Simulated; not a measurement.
# Y2Os4Si4, r2SCAN: a self-consistent calculation at fixed positions

Program: an electronic-structure code (development build), plane waves with its own PAW datasets. The cell is strained, with displaced atoms. It was generated, and needn't be a real material.

## Input

Lengths are in Å, energies in eV and positions fractional. Keys for the starting density, mixing and convergence are left out.

```yaml
crystal:
  lattice:
    - [-2.050886, 2.061191, 4.845529]
    - [4.110164, -0.010069, 0.007878]
    - [2.030747, 6.158403, -4.843382]
  atoms:
    - { symbol: "Y", position: [0.016876, 0.990447, 6.7e-05] }
    - { symbol: "Y", position: [0.477843, 0.975468, 0.496173] }
    - { symbol: Os, position: [0.115619, 0.243847, 0.62349] }
    - { symbol: Os, position: [0.630513, 0.244806, 0.124207] }
    - { symbol: Os, position: [0.384106, 0.736182, 0.88795] }
    - { symbol: Os, position: [0.869266, 0.743218, 0.369107] }
    - { symbol: Si, position: [0.065262, 0.38556, 0.302199] }
    - { symbol: Si, position: [0.56461, 0.399258, 0.82093] }
    - { symbol: Si, position: [0.429003, 0.64401, 0.186508] }
    - { symbol: Si, position: [0.941213, 0.621832, 0.690661] }
kpoints:
  mp_grid: { grid: [4, 5, 3], shift: [0.0, 0.5, 0.0] }
magnetization:
  spin_polarized: false
scf:
  occupations: { method: fermi_dirac }
  lower_state_search: "off"
hamiltonian:
  pseudopotentials: { kind: paw }
  xc: r2scan
basis:
  ecutwfc: 500
```

## Result

- Free energy: -55873.4549 eV per cell, -5587.3455 eV per atom (its zero depends on the PAW datasets)
- Energy extrapolated to zero smearing: -55873.3649 eV per cell
- Valence electrons: 102
- k-points at the start of the run: 31
- Spin: not polarised

Electrons near each atom are the smooth valence density's integral over a sphere (radii in Å: Y 1.40, Os 1.40, Si 1.40). The spheres may overlap, only waves up to 11 Å⁻¹ are summed, and the values aren't ionic charges.

| Atom | Electrons |
|---|---|
| Y 1 | 8.90 |
| Y 2 | 8.85 |
| Os 3 | 15.15 |
| Os 4 | 15.29 |
| Os 5 | 15.30 |
| Os 6 | 15.16 |
| Si 7 | 4.19 |
| Si 8 | 4.24 |
| Si 9 | 4.34 |
| Si 10 | 4.10 |

Long-wave Fourier components of the smooth valence density, as its integral over the cell times exp(-iG·r), in electrons:

| h k l | d, Å | Re | Im |
|---|---|---|---|
| 0 0 1 | 7.566 | 1.60 | -1.64 |
| 1 0 0 | 5.083 | 0.12 | -0.46 |
| 1 0 -1 | 4.849 | -35.3 | -0.36 |
| 0 1 0 | 3.789 | 7.20 | 1.82 |
| 1 0 1 | 3.785 | 6.74 | 0.49 |
| 0 0 2 | 3.783 | 9.34 | 0.13 |
| 1 -1 -1 | 3.779 | 8.57 | -1.77 |
| 1 -1 0 | 3.617 | 0.18 | 0.92 |
| 0 1 1 | 3.607 | 0.40 | -0.26 |
| 1 0 -2 | 3.507 | -1.81 | -1.29 |
| 0 1 -1 | 3.205 | -1.30 | 0.80 |
| 1 -1 -2 | 3.186 | -1.32 | -1.01 |
| 1 -1 1 | 2.913 | -21.2 | 1.60 |
| 0 1 2 | 2.899 | -21.3 | -0.30 |

This state isn't known to be the ground state.
